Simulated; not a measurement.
# Sr2F2Zn2As2, a composed functional: a self-consistent calculation at fixed positions

Program: an electronic-structure code (development build), plane waves with its own PAW datasets. The cell is a known structure type with other elements put in, at an estimated volume. It was generated, and needn't be a real material.

## Input

Lengths are in Å, energies in eV and positions fractional. Keys for the starting density, mixing and convergence are left out.

```yaml
crystal:
  lattice:
    - [4.12791, 0.0, 0.0]
    - [0.0, 4.12791, 0.0]
    - [0.0, 0.0, 9.22679]
  atoms:
    - { symbol: Sr, position: [0.25, 0.25, 0.3424] }
    - { symbol: Sr, position: [0.75, 0.75, 0.6576] }
    - { symbol: F, position: [0.25, 0.75, 0.5] }
    - { symbol: F, position: [0.75, 0.25, 0.5] }
    - { symbol: Zn, position: [0.25, 0.75, 0.0] }
    - { symbol: Zn, position: [0.75, 0.25, 0.0] }
    - { symbol: As, position: [0.75, 0.75, 0.1642] }
    - { symbol: As, position: [0.25, 0.25, 0.8358] }
kpoints:
  mp_grid: { grid: [4, 4, 2], shift: [0.5, 0.5, 0.5] }
magnetization:
  spin_polarized: false
scf:
  occupations: { method: fermi_dirac }
  lower_state_search: "off"
hamiltonian:
  pseudopotentials: { kind: paw }
  xc: { exchange: { pbe: 0.19, slater: 0.81 }, correlation: pbesol }
basis:
  ecutwfc: 420
```

## Result

- Free energy: -24470.8017 eV per cell, -3058.8502 eV per atom (its zero depends on the PAW datasets)
- Energy extrapolated to zero smearing: -24470.8017 eV per cell
- Valence electrons: 88
- k-points at the start of the run: 3
- Spin: not polarised

Electrons near each atom are the smooth valence density's integral over a sphere (radii in Å: Sr 1.40, F 0.96, Zn 1.40, As 1.40). The spheres may overlap, only waves up to 11 Å⁻¹ are summed, and the values aren't ionic charges.

| Atom | Electrons |
|---|---|
| Sr 1 | 7.99 |
| Sr 2 | 7.99 |
| F 3 | 6.66 |
| F 4 | 6.66 |
| Zn 5 | 11.34 |
| Zn 6 | 11.34 |
| As 7 | 14.17 |
| As 8 | 14.17 |

Long-wave Fourier components of the smooth valence density, as its integral over the cell times exp(-iG·r), in electrons:

| h k l | d, Å | Re | Im |
|---|---|---|---|
| 0 0 1 | 9.227 | 14.1 | 0.00 |
| 0 0 2 | 4.613 | 15.7 | 0.00 |
| 0 1 1 | 3.768 | 10.0 | 0.00 |
| 0 1 -1 | 3.768 | -10.0 | 0.00 |
| 1 0 1 | 3.768 | 10.0 | 0.00 |
| 1 0 -1 | 3.768 | -10.0 | 0.00 |
| 0 1 2 | 3.076 | 26.8 | 0.00 |
| 0 1 -2 | 3.076 | -26.8 | 0.00 |
| 1 0 2 | 3.076 | 26.8 | 0.00 |
| 1 0 -2 | 3.076 | -26.8 | 0.00 |
| 0 0 3 | 3.076 | -5.18 | 0.00 |
| 1 1 0 | 2.919 | -1.31 | 0.00 |
| 1 -1 0 | 2.919 | 1.31 | 0.00 |
| 1 1 1 | 2.783 | 0.42 | 0.00 |

This state isn't known to be the ground state.
